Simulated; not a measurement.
# Sn2Y2Ni2, r2SCAN: a self-consistent calculation at fixed positions

Program: an electronic-structure code (development build), plane waves with its own PAW datasets. The cell is a known structure type with other elements put in, at an estimated volume. It was generated, and needn't be a real material.

## Input

Lengths are in Å, energies in eV and positions fractional. Keys for the starting density, mixing and convergence are left out.

```yaml
crystal:
  lattice:
    - [2.208693, 3.825567, 0.0]
    - [-2.208693, 3.825567, 0.0]
    - [0.0, 0.0, 7.025696]
  atoms:
    - { symbol: Sn, position: [0.6667, 0.6666, 0.47249] }
    - { symbol: Sn, position: [0.3334, 0.3333, 0.97249] }
    - { symbol: "Y", position: [0.0, 0.0, 0.2498] }
    - { symbol: "Y", position: [0.0, 0.0, 0.7498] }
    - { symbol: Ni, position: [0.6667, 0.6666, 0.07] }
    - { symbol: Ni, position: [0.3334, 0.3333, 0.57] }
kpoints:
  mp_grid: { grid: [5, 5, 3], shift: [0.0, 0.0, 0.5] }
magnetization:
  spin_polarized: false
scf:
  occupations: { method: cold, width: 0.0395 }
  lower_state_search: "off"
hamiltonian:
  pseudopotentials: { kind: paw }
  xc: r2scan
basis:
  ecutwfc: 500
```

## Result

- Free energy: -31491.0263 eV per cell, -5248.5044 eV per atom (its zero depends on the PAW datasets)
- Energy extrapolated to zero smearing: -31491.0247 eV per cell
- Valence electrons: 86
- k-points at the start of the run: 24
- Spin: not polarised

Electrons near each atom are the smooth valence density's integral over a sphere (radii in Å: Sn 1.40, Y 1.40, Ni 1.38). The spheres may overlap, only waves up to 11 Å⁻¹ are summed, and the values aren't ionic charges.

| Atom | Electrons |
|---|---|
| Sn 1 | 12.54 |
| Sn 2 | 12.54 |
| Y 3 | 8.94 |
| Y 4 | 8.94 |
| Ni 5 | 17.72 |
| Ni 6 | 17.72 |

Long-wave Fourier components of the smooth valence density, as the integral over the cell of the density times exp(-iG·r), in electrons:

| h k l | d, Å | Re | Im |
|---|---|---|---|
| 0 1 0 | 3.826 | -11.6 | -0.01 |
| 1 0 0 | 3.826 | -11.6 | 0.01 |
| 1 1 0 | 3.826 | -11.6 | 0.00 |
| 0 0 2 | 3.513 | 23.7 | -16.4 |
| 0 1 1 | 3.360 | 13.3 | 7.21 |
| 0 1 -1 | 3.360 | -13.3 | 7.20 |
| 1 0 1 | 3.360 | 13.3 | 7.20 |
| 1 0 -1 | 3.360 | -13.3 | 7.21 |
| 1 1 1 | 3.360 | -13.3 | -7.21 |
| 1 1 -1 | 3.360 | 13.3 | -7.21 |
| 0 1 2 | 2.587 | -23.3 | 7.25 |
| 0 1 -2 | 2.587 | -23.3 | -7.26 |
| 1 0 2 | 2.587 | -23.3 | 7.26 |
| 1 0 -2 | 2.587 | -23.3 | -7.25 |

This state isn't known to be the ground state. Spin polarisation was switched off, and a magnetic state may lie much lower.
